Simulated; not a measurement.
# PtSnHf, HSE06: a self-consistent calculation at fixed positions

Program: an electronic-structure code (development build), plane waves with its own PAW datasets. The cell is strained, with displaced atoms. It was generated, and needn't be a real material.

## Input

Lengths are in Å, energies in eV and positions fractional. Keys for the starting density, mixing and convergence are left out.

```yaml
crystal:
  lattice:
    - [-0.005463, 3.213736, 3.226406]
    - [3.166816, 0.020547, 3.200396]
    - [3.192657, 3.213566, -0.005293]
  atoms:
    - { symbol: Pt, position: [0.42835, 0.57638, 0.478384] }
    - { symbol: Sn, position: [0.027638, 0.970992, 0.958666] }
    - { symbol: Hf, position: [0.278947, 0.232453, 0.198419] }
kpoints:
  mp_grid: { grid: [3, 3, 3], shift: [0, 0, 0] }
magnetization:
  spin_polarized: false
scf:
  occupations: { method: fermi_dirac }
hamiltonian:
  pseudopotentials: { kind: paw }
  xc: hse06
basis:
  ecutwfc: 420
```

## Result

The hybrid ran on the mesh above. Its free energy and density were then corrected to a 5×5×5 mesh, by adding the change that a PBE run showed between the two meshes.

- Free energy: -34275.3177 eV per cell, -11425.1059 eV per atom (its zero depends on the PAW datasets)
- Valence electrons: 58
- k-points at the start of the run: 14
- Spin: not polarised

Electrons near each atom are the smooth valence density's integral over a sphere (radii in Å: Pt 1.40, Sn 1.40, Hf 1.40). The spheres may overlap, only waves up to 11 Å⁻¹ are summed, and the values aren't ionic charges.

| Atom | Electrons |
|---|---|
| Pt 1 | 17.15 |
| Sn 2 | 12.51 |
| Hf 3 | 24.23 |

Long-wave Fourier components of the smooth valence density, as the integral over the cell of the density times exp(-iG·r), in electrons:

| h k l | d, Å | Re | Im |
|---|---|---|---|
| 1 0 0 | 3.708 | -5.69 | -26.4 |
| 0 0 1 | 3.708 | 2.77 | -17.8 |
| 1 1 1 | 3.699 | -8.40 | 20.1 |
| 0 1 0 | 3.668 | 0.18 | -11.6 |
| 1 1 0 | 3.216 | 2.10 | 1.02 |
| 1 0 1 | 3.203 | 0.25 | 4.60 |
| 0 1 1 | 3.182 | 2.16 | -7.89 |
| 2 1 1 | 2.277 | 26.7 | 5.70 |
| 1 0 -1 | 2.273 | 25.2 | -6.92 |
| 1 1 2 | 2.265 | 24.5 | 12.5 |
| 0 1 -1 | 2.262 | 25.8 | -7.88 |
| 1 2 1 | 2.251 | 25.4 | 4.67 |
| 1 -1 0 | 2.250 | 23.4 | 0.10 |
| 2 1 0 | 1.944 | 2.36 | 8.09 |

This state isn't known to be the ground state.
